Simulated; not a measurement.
# Pb4Cr2O10, a composed functional: a self-consistent calculation at fixed positions

Program: an electronic-structure code (development build), plane waves with its own PAW datasets. The cell is a slab in vacuum. It was generated, and needn't be a real material.

## Input

Lengths are in Å, energies in eV and positions fractional. Keys for the starting density, mixing and convergence are left out.

```yaml
crystal:
  lattice:
    - [5.777835, 0.0, 0.0]
    - [-2.300216, -12.549072, 0.0]
    - [0.0, 0.0, 20.21323498]
  atoms:
    - { symbol: Pb, position: [0.435273, 0.863542, 0.45494022] }
    - { symbol: Pb, position: [0.373595, 0.647637, 0.5595916] }
    - { symbol: Pb, position: [0.845033, 0.670634, 0.43367948] }
    - { symbol: Pb, position: [0.964124, 0.829404, 0.57948344] }
    - { symbol: Cr, position: [0.092353, 0.086834, 0.50451087] }
    - { symbol: Cr, position: [0.737698, 0.40384, 0.50603787] }
    - { symbol: O, position: [0.0799, 0.137372, 0.42051656] }
    - { symbol: O, position: [0.702372, 0.356271, 0.57666918] }
    - { symbol: O, position: [0.126858, 0.189109, 0.55705503] }
    - { symbol: O, position: [0.6678, 0.312477, 0.4469591] }
    - { symbol: O, position: [0.264834, 0.006232, 0.52470627] }
    - { symbol: O, position: [0.957899, 0.495941, 0.50293155] }
    - { symbol: O, position: [0.521482, 0.478551, 0.50066116] }
    - { symbol: O, position: [0.80838, 0.014247, 0.50900103] }
    - { symbol: O, position: [0.634273, 0.758522, 0.51238964] }
    - { symbol: O, position: [0.149468, 0.749975, 0.50947822] }
kpoints:
  mp_grid: { grid: [3, 2, 1], shift: [0.0, 0.5, 0.0] }
magnetization:
  spin_polarized: false
scf:
  occupations: { method: fermi_dirac, width: 0.0106 }
  lower_state_search: "off"
hamiltonian:
  pseudopotentials: { kind: paw }
  xc: { exchange: r2scan, correlation: pbe }
efield:
  axis: 3
  dipole_correction: true
  amplitude: 0.174
basis:
  ecutwfc: 500
```

## Result

- Free energy: -60115.8570 eV per cell, -3757.2411 eV per atom (its zero depends on the PAW datasets)
- Energy extrapolated to zero smearing: -60115.8570 eV per cell
- Valence electrons: 144
- k-points at the start of the run: 3
- Spin: not polarised

Electrons near each atom are the smooth valence density's integral over a sphere (radii in Å: Pb 1.40, Cr 1.40, O 0.95). The spheres may overlap, only waves up to 11 Å⁻¹ are summed, and the values aren't ionic charges.

| Atom | Electrons |
|---|---|
| Pb 1 | 11.84 |
| Pb 2 | 11.93 |
| Pb 3 | 11.74 |
| Pb 4 | 11.85 |
| Cr 5 | 15.99 |
| Cr 6 | 17.28 |
| O 7 | 5.47 |
| O 8 | 5.76 |
| O 9 | 5.58 |
| O 10 | 5.61 |
| O 11 | 5.76 |
| O 12 | 5.81 |
| O 13 | 5.63 |
| O 14 | 5.60 |
| O 15 | 5.74 |
| O 16 | 5.75 |

Long-wave Fourier components of the smooth valence density, as its integral over the cell times exp(-iG·r), in electrons:

| h k l | d, Å | Re | Im |
|---|---|---|---|
| 0 0 1 | 20.213 | -136 | 5.30 |
| 0 1 0 | 12.549 | 1.64 | 18.2 |
| 0 1 1 | 10.662 | -3.50 | -17.0 |
| 0 1 -1 | 10.662 | 0.65 | -15.4 |
| 0 0 2 | 10.107 | 114 | -9.31 |
| 0 1 2 | 7.871 | 4.07 | 12.3 |
| 0 1 -2 | 7.871 | -2.29 | 9.47 |
| 0 0 3 | 6.738 | -83.2 | 11.3 |
| 0 2 0 | 6.274 | -6.59 | 1.90 |
| 0 2 1 | 5.992 | 0.30 | -2.51 |
| 0 2 -1 | 5.992 | 8.06 | -1.35 |
| 0 1 3 | 5.936 | -3.11 | -5.77 |
| 0 1 -3 | 5.936 | 2.55 | -2.38 |
| 1 0 0 | 5.683 | 13.5 | 9.85 |

This state isn't known to be the ground state.
